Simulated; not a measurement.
# I6Ca2, a composed functional: a self-consistent calculation at fixed positions

Program: an electronic-structure code (development build), plane waves with its own PAW datasets. The cell is a known structure type with other elements put in, then strained and with its atoms displaced. It was generated, and needn't be a real material.

## Input

Lengths are in Å, energies in eV and positions fractional. Keys for the starting density, mixing and convergence are left out.

```yaml
crystal:
  lattice:
    - [8.048886, -0.099677, 0.050954]
    - [-4.110766, 6.981226, -0.04769]
    - [0.029087, -0.014642, 4.651242]
  atoms:
    - { symbol: I, position: [0.404623, 0.321189, 0.269174] }
    - { symbol: I, position: [0.096561, 0.387323, 0.735396] }
    - { symbol: I, position: [0.705981, 0.079885, 0.243162] }
    - { symbol: I, position: [0.610703, 0.698521, 0.778185] }
    - { symbol: I, position: [0.91455, 0.604756, 0.253106] }
    - { symbol: I, position: [0.293228, 0.907089, 0.761111] }
    - { symbol: Ca, position: [0.35169, 0.673473, 0.236128] }
    - { symbol: Ca, position: [0.667838, 0.342433, 0.751368] }
kpoints:
  mp_grid: { grid: [2, 2, 2], shift: [0, 0, 0] }
magnetization:
  spin_polarized: false
scf:
  occupations: { method: fermi_dirac, width: 0.0705 }
hamiltonian:
  pseudopotentials: { kind: paw }
  xc:
    exchange: pbe
    correlation: pbe
    exx: { coeff: 0.444, omega: 0.19 }
basis:
  ecutwfc: 420
```

## Result

The hybrid ran on the mesh above. Its free energy and density were then corrected to a 3×3×4 mesh, by adding the change that a PBE run showed between the two meshes.

- Free energy: -48770.8790 eV per cell, -6096.3599 eV per atom (its zero depends on the PAW datasets)
- Valence electrons: 122
- k-points at the start of the run: 8
- Spin: not polarised

Electrons near each atom are the smooth valence density's integral over a sphere (radii in Å: I 1.40, Ca 1.40). The spheres may overlap, only waves up to 11 Å⁻¹ are summed, and the values aren't ionic charges.

| Atom | Electrons |
|---|---|
| I 1 | 15.13 |
| I 2 | 15.12 |
| I 3 | 15.12 |
| I 4 | 15.15 |
| I 5 | 15.14 |
| I 6 | 15.12 |
| Ca 7 | 8.44 |
| Ca 8 | 8.39 |

Long-wave Fourier components of the smooth valence density, as its integral over the cell times exp(-iG·r), in electrons:

| h k l | d, Å | Re | Im |
|---|---|---|---|
| 1 -1 0 | 7.035 | -13.2 | 1.89 |
| 0 1 0 | 6.930 | -17.6 | 1.64 |
| 1 0 0 | 6.885 | -16.2 | 0.81 |
| 0 0 1 | 4.651 | 1.49 | -0.17 |
| 1 -2 0 | 4.050 | -15.8 | 3.50 |
| 2 -1 0 | 4.023 | -16.3 | -0.31 |
| 1 1 0 | 3.964 | -10.9 | -0.33 |
| 1 -1 1 | 3.905 | -7.27 | 1.70 |
| 0 1 -1 | 3.873 | 9.90 | 3.89 |
| 1 0 1 | 3.868 | 8.74 | 2.99 |
| 1 -1 -1 | 3.855 | 6.50 | 0.91 |
| 0 1 1 | 3.851 | -6.20 | 5.33 |
| 1 0 -1 | 3.840 | -13.3 | 0.93 |
| 2 -2 0 | 3.517 | -13.6 | 2.52 |

This state isn't known to be the ground state.
